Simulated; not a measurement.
# Cd2Au2S4Rb2, PBE with spin-orbit coupling: a self-consistent calculation at fixed positions

Program: an electronic-structure code (development build), plane waves with its own PAW datasets. The cell is a known structure type with other elements put in, then strained and with its atoms displaced. It was generated, and needn't be a real material.

## Input

Lengths are in Å, energies in eV and positions fractional. Keys for the starting density, mixing and convergence are left out.

```yaml
crystal:
  lattice:
    - [6.689599, 0.021587, -0.015729]
    - [3.321756, -7.23494, 0.007604]
    - [0.014424, 0.013288, -6.261026]
  atoms:
    - { symbol: Cd, position: [0.769822, 0.001792, 0.51405] }
    - { symbol: Cd, position: [0.273918, 0.998698, 0.499995] }
    - { symbol: Au, position: [0.495064, 0.007905, 0.986997] }
    - { symbol: Au, position: [0.02121, 0.98535, 0.027413] }
    - { symbol: S, position: [0.639114, 0.760171, 0.70468] }
    - { symbol: S, position: [0.865535, 0.234289, 0.703998] }
    - { symbol: S, position: [0.390494, 0.212409, 0.313212] }
    - { symbol: S, position: [0.118823, 0.784314, 0.27015] }
    - { symbol: Rb, position: [0.232281, 0.483581, 0.810972] }
    - { symbol: Rb, position: [0.745323, 0.498978, 0.231964] }
kpoints:
  mp_grid: { grid: [3, 3, 3], shift: [0.5, 0.0, 0.5] }
magnetization:
  noncollinear: true
  spin_orbit: true
scf:
  occupations: { method: fermi_dirac }
hamiltonian:
  pseudopotentials: { kind: paw_fr }
  xc: pbe
basis:
  ecutwfc: 420
```

## Result

- Free energy: -53037.6153 eV per cell, -5303.7615 eV per atom (its zero depends on the PAW datasets)
- Energy extrapolated to zero smearing: -53037.6153 eV per cell
- Valence electrons: 120
- k-points at the start of the run: 14
- Spin: spinor wavefunctions, with every site's spin moment under 0.01 μB

Electrons near each atom are the smooth valence density's integral over a sphere (radii in Å: Cd 1.40, Au 1.40, S 1.32, Rb 1.40). The spheres may overlap, only waves up to 11 Å⁻¹ are summed, and the values aren't ionic charges.

| Atom | Electrons |
|---|---|
| Cd 1 | 18.67 |
| Cd 2 | 18.65 |
| Au 3 | 17.71 |
| Au 4 | 17.95 |
| S 5 | 5.20 |
| S 6 | 5.20 |
| S 7 | 5.28 |
| S 8 | 5.54 |
| Rb 9 | 7.43 |
| Rb 10 | 7.43 |

Long-wave Fourier components of the smooth valence density, as its integral over the cell times exp(-iG·r), in electrons:

| h k l | d, Å | Re | Im |
|---|---|---|---|
| 0 1 0 | 7.246 | 59.7 | -0.14 |
| 0 0 1 | 6.261 | -4.38 | -0.35 |
| 1 0 0 | 6.088 | -0.11 | -1.58 |
| 1 1 0 | 6.059 | -1.25 | -0.56 |
| 0 1 -1 | 4.747 | -7.65 | 2.26 |
| 0 1 1 | 4.727 | -5.23 | 0.93 |
| 1 0 1 | 4.378 | -0.58 | -7.15 |
| 1 1 1 | 4.359 | -3.09 | -3.90 |
| 1 0 -1 | 4.352 | 2.86 | -1.60 |
| 1 1 -1 | 4.349 | 3.68 | 6.61 |
| 1 -1 0 | 3.928 | -1.04 | -5.46 |
| 1 2 0 | 3.904 | 1.85 | 2.42 |
| 0 2 0 | 3.623 | 53.5 | 1.78 |
| 2 1 0 | 3.345 | 19.0 | 7.27 |

This state isn't known to be the ground state.
